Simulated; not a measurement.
# Sr2InTaO6F, revPBE: a self-consistent calculation at fixed positions

Program: an electronic-structure code (development build), plane waves with its own PAW datasets. The cell is a crystal's, with a point defect. It was generated, and needn't be a real material.

## Input

Lengths are in Å, energies in eV and positions fractional. Keys for the starting density, mixing and convergence are left out.

```yaml
crystal:
  lattice:
    - [0.073121, 6.006454, -0.054929]
    - [5.877509, 0.073121, -0.061259]
    - [3.018744, 3.078729, -4.106161]
  atoms:
    - { symbol: Sr, position: [0.750534, 0.24818, 0.524266] }
    - { symbol: Sr, position: [0.251883, 0.723841, 0.510676] }
    - { symbol: In, position: [0.998649, 0.990152, 0.011744] }
    - { symbol: Ta, position: [0.495651, 0.486969, 0.015351] }
    - { symbol: O, position: [0.26145, 0.258296, 0.464572] }
    - { symbol: O, position: [0.739309, 0.728244, 0.534584] }
    - { symbol: O, position: [0.293616, 0.223895, 0.988073] }
    - { symbol: O, position: [0.22261, 0.726631, 0.991417] }
    - { symbol: O, position: [0.721692, 0.76604, 0.993449] }
    - { symbol: O, position: [0.774109, 0.292621, 0.00318] }
    - { symbol: F, position: [0.858668, 0.645802, 0.967038] }
kpoints:
  mp_grid: { grid: [4, 4, 5], shift: [0.0, 0.0, 0.0] }
magnetization:
  spin_polarized: false
scf:
  occupations: { method: fermi_dirac }
  lower_state_search: "off"
hamiltonian:
  pseudopotentials: { kind: paw }
  xc: revpbe
basis:
  ecutwfc: 420
```

## Result

- Free energy: -26860.8799 eV per cell, -2441.8982 eV per atom (its zero depends on the PAW datasets)
- Energy extrapolated to zero smearing: -26860.8071 eV per cell
- Valence electrons: 89
- k-points at the start of the run: 42
- Spin: not polarised

Electrons near each atom are the smooth valence density's integral over a sphere (radii in Å: Sr 1.40, In 1.40, Ta 1.40, O 0.95, F 0.96). The spheres may overlap, only waves up to 11 Å⁻¹ are summed, and the values aren't ionic charges.

| Atom | Electrons |
|---|---|
| Sr 1 | 8.02 |
| Sr 2 | 8.06 |
| In 3 | 11.81 |
| Ta 4 | 12.16 |
| O 5 | 5.81 |
| O 6 | 5.75 |
| O 7 | 5.68 |
| O 8 | 5.72 |
| O 9 | 7.03 |
| O 10 | 5.75 |
| F 11 | 7.83 |

Long-wave Fourier components of the smooth valence density, as its integral over the cell times exp(-iG·r), in electrons:

| h k l | d, Å | Re | Im |
|---|---|---|---|
| 1 0 1 | 4.865 | 1.16 | 5.30 |
| 0 1 1 | 4.802 | -4.84 | 3.90 |
| 1 0 0 | 4.780 | 3.00 | 4.51 |
| 0 1 0 | 4.708 | -6.03 | 4.56 |
| 1 1 1 | 4.251 | 9.75 | -0.87 |
| 1 -1 0 | 4.149 | 16.5 | -7.55 |
| 0 0 1 | 4.047 | 21.8 | 1.84 |
| 2 0 1 | 3.002 | 13.6 | 2.96 |
| 1 1 2 | 2.973 | 8.71 | -5.74 |
| 0 2 1 | 2.938 | 14.8 | -3.18 |
| 1 -1 -1 | 2.900 | 12.9 | -5.76 |
| 1 -1 1 | 2.894 | 15.0 | -8.96 |
| 1 1 0 | 2.891 | 8.01 | 1.49 |
| 2 1 2 | 2.582 | 6.14 | -4.62 |

This state isn't known to be the ground state.
